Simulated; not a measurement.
# Re2S2Ir3, PBE with spin-orbit coupling: a self-consistent calculation at fixed positions

Program: an electronic-structure code (development build), plane waves with its own PAW datasets. The cell is a known structure type with other elements put in, at an estimated volume. It was generated, and needn't be a real material.

## Input

Lengths are in Å, energies in eV and positions fractional. Keys for the starting density, mixing and convergence are left out.

```yaml
crystal:
  lattice:
    - [2.620618, 1.513014, 4.219339]
    - [-2.620618, 1.513014, 4.219339]
    - [0.0, -3.026027, 4.219339]
  atoms:
    - { symbol: Re, position: [0.5, 0.5, 0.5] }
    - { symbol: S, position: [0.2178, 0.2178, 0.2178] }
    - { symbol: S, position: [0.7822, 0.7822, 0.7822] }
    - { symbol: Ir, position: [0.5, 0.5, 0.0] }
    - { symbol: Ir, position: [0.0, 0.5, 0.5] }
    - { symbol: Ir, position: [0.5, 0.0, 0.5] }
    - { symbol: Re, position: [0.0, 0.0, 0.0] }
kpoints:
  mp_grid: { grid: [4, 4, 4], shift: [0.5, 0.5, 0.5] }
magnetization:
  noncollinear: true
  spin_orbit: true
scf:
  occupations: { method: fermi_dirac }
hamiltonian:
  pseudopotentials: { kind: paw_fr }
  xc: pbe
basis:
  ecutwfc: 420
```

## Result

- Free energy: -59486.7329 eV per cell, -8498.1047 eV per atom (its zero depends on the PAW datasets)
- Energy extrapolated to zero smearing: -59486.5890 eV per cell
- Valence electrons: 93
- k-points at the start of the run: 10
- Spin: spinor wavefunctions, with every site's spin moment under 0.01 μB

Electrons near each atom are the smooth valence density's integral over a sphere (radii in Å: Re 1.40, S 1.32, Ir 1.40). The spheres may overlap, only waves up to 11 Å⁻¹ are summed, and the values aren't ionic charges.

| Atom | Electrons |
|---|---|
| Re 1 | 13.77 |
| S 2 | 6.45 |
| S 3 | 6.45 |
| Ir 4 | 17.09 |
| Ir 5 | 17.09 |
| Ir 6 | 17.09 |
| Re 7 | 13.74 |

Long-wave Fourier components of the smooth valence density, as its integral over the cell times exp(-iG·r), in electrons:

| h k l | d, Å | Re | Im |
|---|---|---|---|
| 0 0 1 | 4.273 | -11.3 | 0.00 |
| 1 0 0 | 4.273 | -11.3 | 0.00 |
| 0 1 0 | 4.273 | -11.3 | 0.00 |
| 1 1 1 | 4.219 | 33.8 | 0.00 |
| 1 0 1 | 3.688 | 1.84 | 0.00 |
| 0 1 1 | 3.688 | 1.84 | 0.00 |
| 1 1 0 | 3.688 | 1.84 | 0.00 |
| 1 -1 0 | 2.621 | 9.31 | 0.00 |
| 0 1 -1 | 2.621 | 9.31 | 0.00 |
| 1 0 -1 | 2.621 | 9.31 | 0.00 |
| 2 1 1 | 2.596 | 8.05 | 0.00 |
| 1 1 2 | 2.596 | 8.05 | 0.00 |
| 1 2 1 | 2.596 | 8.05 | 0.00 |
| 1 1 -1 | 2.234 | 21.1 | 0.00 |

A later search on this cell and these settings reached a state 20 meV per atom lower, so the state above isn't the ground state.
